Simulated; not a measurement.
# Cd4N4In4S4, PBEsol: a self-consistent calculation at fixed positions

Program: an electronic-structure code (development build), plane waves with its own PAW datasets. The cell is a known structure type with other elements put in, then strained and with its atoms displaced. It was generated, and needn't be a real material.

## Input

Lengths are in Å, energies in eV and positions fractional. Keys for the starting density, mixing and convergence are left out.

```yaml
crystal:
  lattice:
    - [9.557506, 0.254793, -0.160931]
    - [0.106038, 4.256532, -0.079707]
    - [-0.16474, -0.196056, 10.253851]
  atoms:
    - { symbol: Cd, position: [0.152101, 0.256999, 0.612109] }
    - { symbol: Cd, position: [0.336107, 0.740932, 0.111116] }
    - { symbol: Cd, position: [0.660017, 0.247249, 0.89422] }
    - { symbol: Cd, position: [0.846962, 0.743409, 0.396108] }
    - { symbol: "N", position: [0.476039, 0.265344, 0.394176] }
    - { symbol: "N", position: [0.030644, 0.754038, 0.900897] }
    - { symbol: "N", position: [0.98241, 0.24309, 0.110357] }
    - { symbol: "N", position: [0.52691, 0.751517, 0.612608] }
    - { symbol: In, position: [0.13955, 0.239181, 0.830438] }
    - { symbol: In, position: [0.373032, 0.741033, 0.328309] }
    - { symbol: In, position: [0.63477, 0.244436, 0.667835] }
    - { symbol: In, position: [0.861192, 0.751761, 0.171057] }
    - { symbol: S, position: [0.196305, 0.240318, 0.387965] }
    - { symbol: S, position: [0.297586, 0.754672, 0.884924] }
    - { symbol: S, position: [0.702827, 0.24841, 0.11739] }
    - { symbol: S, position: [0.800785, 0.742082, 0.606905] }
kpoints:
  mp_grid: { grid: [2, 4, 2], shift: [0.0, 0.5, 0.0] }
magnetization:
  spin_polarized: false
scf:
  occupations: { method: fermi_dirac }
  lower_state_search: "off"
hamiltonian:
  pseudopotentials: { kind: paw }
  xc: pbesol
basis:
  ecutwfc: 420
```

## Result

- Free energy: -59870.6581 eV per cell, -3741.9161 eV per atom (its zero depends on the PAW datasets)
- Energy extrapolated to zero smearing: -59870.3913 eV per cell
- Valence electrons: 176
- k-points at the start of the run: 8
- Spin: not polarised

Electrons near each atom are the smooth valence density's integral over a sphere (radii in Å: Cd 1.40, N 1.02, In 1.40, S 1.32). The spheres may overlap, only waves up to 11 Å⁻¹ are summed, and the values aren't ionic charges.

| Atom | Electrons |
|---|---|
| Cd 1 | 18.99 |
| Cd 2 | 19.00 |
| Cd 3 | 18.95 |
| Cd 4 | 19.03 |
| N 5 | 4.29 |
| N 6 | 4.26 |
| N 7 | 4.24 |
| N 8 | 4.29 |
| In 9 | 11.61 |
| In 10 | 11.59 |
| In 11 | 11.52 |
| In 12 | 11.53 |
| S 13 | 5.17 |
| S 14 | 5.24 |
| S 15 | 5.25 |
| S 16 | 5.29 |

Long-wave Fourier components of the smooth valence density, as its integral over the cell times exp(-iG·r), in electrons:

| h k l | d, Å | Re | Im |
|---|---|---|---|
| 0 0 1 | 10.245 | -0.31 | -0.26 |
| 1 0 0 | 9.545 | 1.27 | -0.08 |
| 1 0 -1 | 7.096 | -7.12 | -1.71 |
| 1 0 1 | 6.876 | -6.73 | -1.03 |
| 0 0 2 | 5.122 | -1.80 | -0.97 |
| 2 0 0 | 4.772 | -28.8 | -1.30 |
| 1 0 -2 | 4.574 | 11.8 | 2.83 |
| 1 0 2 | 4.455 | -9.11 | 1.54 |
| 2 0 -1 | 4.379 | -71.6 | -0.82 |
| 2 0 1 | 4.275 | 64.0 | -1.89 |
| 0 1 0 | 4.250 | -1.30 | 0.00 |
| 0 1 -1 | 3.977 | -50.3 | -2.39 |
| 1 1 0 | 3.958 | 1.15 | 0.72 |
| 0 1 1 | 3.876 | 52.9 | 1.33 |

This state isn't known to be the ground state.
